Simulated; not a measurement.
# Hg3Sr3O6, PBE: a self-consistent calculation at fixed positions

Program: an electronic-structure code (development build), plane waves with its own PAW datasets. The cell is a slab in vacuum. It was generated, and needn't be a real material.

## Input

Lengths are in Å, energies in eV and positions fractional. Keys for the starting density, mixing and convergence are left out.

```yaml
crystal:
  lattice:
    - [3.80268, 0.0, 0.0]
    - [0.699041, -19.368871, 0.0]
    - [0.0, 0.0, 15.327841]
  atoms:
    - { symbol: Hg, position: [0.959554, 0.664979, 0.173261] }
    - { symbol: Hg, position: [0.902853, 0.332359, 0.040669] }
    - { symbol: Hg, position: [0.404968, 0.998325, 0.091262] }
    - { symbol: Sr, position: [0.963126, 0.164208, 0.17308] }
    - { symbol: Sr, position: [0.904908, 0.831843, 0.041908] }
    - { symbol: Sr, position: [0.40193, 0.499782, 0.092619] }
    - { symbol: O, position: [0.402761, 0.103183, 0.093732] }
    - { symbol: O, position: [0.95895, 0.769256, 0.172137] }
    - { symbol: O, position: [0.901627, 0.435962, 0.039965] }
    - { symbol: O, position: [0.396185, 0.896753, 0.094616] }
    - { symbol: O, position: [0.901023, 0.229747, 0.041064] }
    - { symbol: O, position: [0.947113, 0.56116, 0.170595] }
kpoints:
  mp_grid: { grid: [5, 1, 1], shift: [0.5, 0.5, 0.0] }
magnetization:
  spin_polarized: false
scf:
  occupations: { method: fermi_dirac, width: 0.0975 }
  lower_state_search: "off"
hamiltonian:
  pseudopotentials: { kind: paw }
  xc: pbe
basis:
  ecutwfc: 420
```

## Result

- Free energy: -55475.3812 eV per cell, -4622.9484 eV per atom (its zero depends on the PAW datasets)
- Energy extrapolated to zero smearing: -55475.3427 eV per cell
- Valence electrons: 126
- k-points at the start of the run: 3
- Spin: not polarised

Electrons near each atom are the smooth valence density's integral over a sphere (radii in Å: Hg 1.40, Sr 1.40, O 0.95). The spheres may overlap, only waves up to 11 Å⁻¹ are summed, and the values aren't ionic charges.

| Atom | Electrons |
|---|---|
| Hg 1 | 18.72 |
| Hg 2 | 18.76 |
| Hg 3 | 18.76 |
| Sr 4 | 8.08 |
| Sr 5 | 8.13 |
| Sr 6 | 8.10 |
| O 7 | 5.53 |
| O 8 | 5.51 |
| O 9 | 5.62 |
| O 10 | 5.61 |
| O 11 | 5.51 |
| O 12 | 5.57 |

Long-wave Fourier components of the smooth valence density, as its integral over the cell times exp(-iG·r), in electrons:

| h k l | d, Å | Re | Im |
|---|---|---|---|
| 0 1 0 | 19.369 | -0.16 | 0.04 |
| 0 0 1 | 15.328 | 93.4 | -69.5 |
| 0 1 1 | 12.020 | 13.6 | -8.32 |
| 0 1 -1 | 12.020 | -8.99 | -9.33 |
| 0 2 0 | 9.684 | 0.40 | -0.01 |
| 0 2 1 | 8.187 | -12.7 | 13.3 |
| 0 2 -1 | 8.187 | 20.1 | 12.8 |
| 0 0 2 | 7.664 | 27.3 | -86.7 |
| 0 1 2 | 7.126 | 10.8 | -29.4 |
| 0 1 -2 | 7.126 | -1.16 | -19.5 |
| 0 3 0 | 6.456 | 16.1 | 0.66 |
| 0 2 2 | 6.010 | -1.51 | 27.7 |
| 0 2 -2 | 6.010 | 14.6 | 42.7 |
| 0 3 1 | 5.950 | 12.6 | -8.22 |

This state isn't known to be the ground state.
